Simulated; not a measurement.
# SrSn3Pd, LDA: a self-consistent calculation at fixed positions

Program: an electronic-structure code (development build), plane waves with its own PAW datasets. The cell is a crystal's, with a point defect. It was generated, and needn't be a real material.

## Input

Lengths are in Å, energies in eV and positions fractional. Keys for the starting density, mixing and convergence are left out.

```yaml
crystal:
  lattice:
    - [-0.002647, 4.604374, 0.077328]
    - [4.703923, -0.002647, -0.005663]
    - [2.357276, 2.210218, -5.362238]
  atoms:
    - { symbol: Sr, position: [0.023136, 0.99811, 0.996972] }
    - { symbol: Sn, position: [0.653716, 0.651406, 0.740993] }
    - { symbol: Pd, position: [0.726925, 0.247406, 0.508008] }
    - { symbol: Sn, position: [0.238057, 0.775146, 0.50538] }
    - { symbol: Sn, position: [0.417898, 0.404276, 0.162751] }
kpoints:
  mp_grid: { grid: [4, 4, 4], shift: [0.0, 0.0, 0.5] }
magnetization:
  spin_polarized: false
scf:
  occupations: { method: fermi_dirac }
  lower_state_search: "off"
hamiltonian:
  pseudopotentials: { kind: paw }
  xc: lda
basis:
  ecutwfc: 420
```

## Result

- Free energy: -27927.7173 eV per cell, -5585.5435 eV per atom (its zero depends on the PAW datasets)
- Energy extrapolated to zero smearing: -27927.6904 eV per cell
- Valence electrons: 70
- k-points at the start of the run: 32
- Spin: not polarised

Electrons near each atom are the smooth valence density's integral over a sphere (radii in Å: Sr 1.40, Sn 1.40, Pd 1.40). The spheres may overlap, only waves up to 11 Å⁻¹ are summed, and the values aren't ionic charges.

| Atom | Electrons |
|---|---|
| Sr 1 | 8.07 |
| Sn 2 | 12.85 |
| Pd 3 | 17.30 |
| Sn 4 | 12.46 |
| Sn 5 | 12.63 |

Long-wave Fourier components of the smooth valence density, as its integral over the cell times exp(-iG·r), in electrons:

| h k l | d, Å | Re | Im |
|---|---|---|---|
| 0 0 1 | 5.396 | -14.3 | 2.97 |
| 0 1 1 | 4.316 | -12.8 | 2.19 |
| 0 1 0 | 4.308 | -6.36 | -1.51 |
| 1 0 0 | 4.286 | -9.94 | 6.41 |
| 1 0 1 | 4.183 | -9.93 | -6.12 |
| 1 -1 0 | 3.292 | 1.60 | -5.33 |
| 1 1 1 | 3.288 | 1.05 | -2.64 |
| 1 0 -1 | 2.881 | 12.2 | -7.69 |
| 0 1 2 | 2.861 | 9.31 | -1.38 |
| 0 1 -1 | 2.854 | 9.59 | -0.27 |
| 1 -1 -1 | 2.843 | 26.7 | 1.78 |
| 1 1 0 | 2.836 | 23.7 | 0.27 |
| 1 0 2 | 2.789 | 8.43 | 4.71 |
| 1 1 2 | 2.780 | 28.9 | 0.48 |

This state isn't known to be the ground state.
